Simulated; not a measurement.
# Li4Si2Yb2, PBE: a self-consistent calculation at fixed positions

Program: an electronic-structure code (development build), plane waves with its own PAW datasets. The cell is a known structure type with other elements put in, then strained and with its atoms displaced. It was generated, and needn't be a real material.

## Input

Lengths are in Å, energies in eV and positions fractional. Keys for the starting density, mixing and convergence are left out.

```yaml
crystal:
  lattice:
    - [4.408704, -0.006441, -0.04127]
    - [-0.009172, 6.275359, 0.072824]
    - [-0.054417, 0.06743, 5.773523]
  atoms:
    - { symbol: Li, position: [0.97757, 0.243964, 0.607464] }
    - { symbol: Li, position: [0.00478, 0.730808, 0.551305] }
    - { symbol: Li, position: [0.49437, 0.281816, 0.409545] }
    - { symbol: Li, position: [0.493618, 0.765435, 0.400098] }
    - { symbol: Si, position: [0.99693, 0.514818, 0.30658] }
    - { symbol: Si, position: [0.424785, 0.022342, 0.661819] }
    - { symbol: Yb, position: [0.99393, 0.004386, 0.089582] }
    - { symbol: Yb, position: [0.472487, 0.487872, 0.907088] }
kpoints:
  mp_grid: { grid: [4, 3, 3], shift: [0.5, 0.5, 0.5] }
magnetization:
  spin_polarized: false
scf:
  occupations: { method: fermi_dirac }
  lower_state_search: "off"
hamiltonian:
  pseudopotentials: { kind: paw }
  xc: pbe
basis:
  ecutwfc: 420
```

## Result

- Free energy: -29681.0069 eV per cell, -3710.1259 eV per atom (its zero depends on the PAW datasets)
- Energy extrapolated to zero smearing: -29680.9001 eV per cell
- Valence electrons: 68
- k-points at the start of the run: 18
- Spin: not polarised

Electrons near each atom are the smooth valence density's integral over a sphere (radii in Å: Li 1.40, Si 1.40, Yb 1.40). The spheres may overlap, only waves up to 11 Å⁻¹ are summed, and the values aren't ionic charges.

| Atom | Electrons |
|---|---|
| Li 1 | 3.01 |
| Li 2 | 3.20 |
| Li 3 | 3.07 |
| Li 4 | 2.99 |
| Si 5 | 3.28 |
| Si 6 | 3.23 |
| Yb 7 | 21.94 |
| Yb 8 | 21.94 |

Long-wave Fourier components of the smooth valence density, as its integral over the cell times exp(-iG·r), in electrons:

| h k l | d, Å | Re | Im |
|---|---|---|---|
| 0 1 0 | 6.274 | -0.43 | -2.37 |
| 0 0 1 | 5.772 | 24.3 | -0.35 |
| 1 0 0 | 4.408 | 0.53 | -3.61 |
| 0 1 1 | 4.298 | 2.12 | -18.7 |
| 0 1 -1 | 4.199 | -1.60 | 14.8 |
| 1 -1 0 | 3.611 | 32.5 | 1.76 |
| 1 1 0 | 3.603 | 32.6 | 4.20 |
| 1 0 -1 | 3.535 | -2.04 | 16.3 |
| 1 0 1 | 3.472 | 2.94 | -19.3 |
| 0 2 0 | 3.137 | 28.5 | 1.53 |
| 1 -1 -1 | 3.102 | 29.6 | 2.78 |
| 1 1 -1 | 3.059 | 29.5 | 3.11 |
| 1 1 1 | 3.053 | 26.9 | 3.54 |
| 1 -1 1 | 3.023 | 28.4 | 3.25 |

This state isn't known to be the ground state.
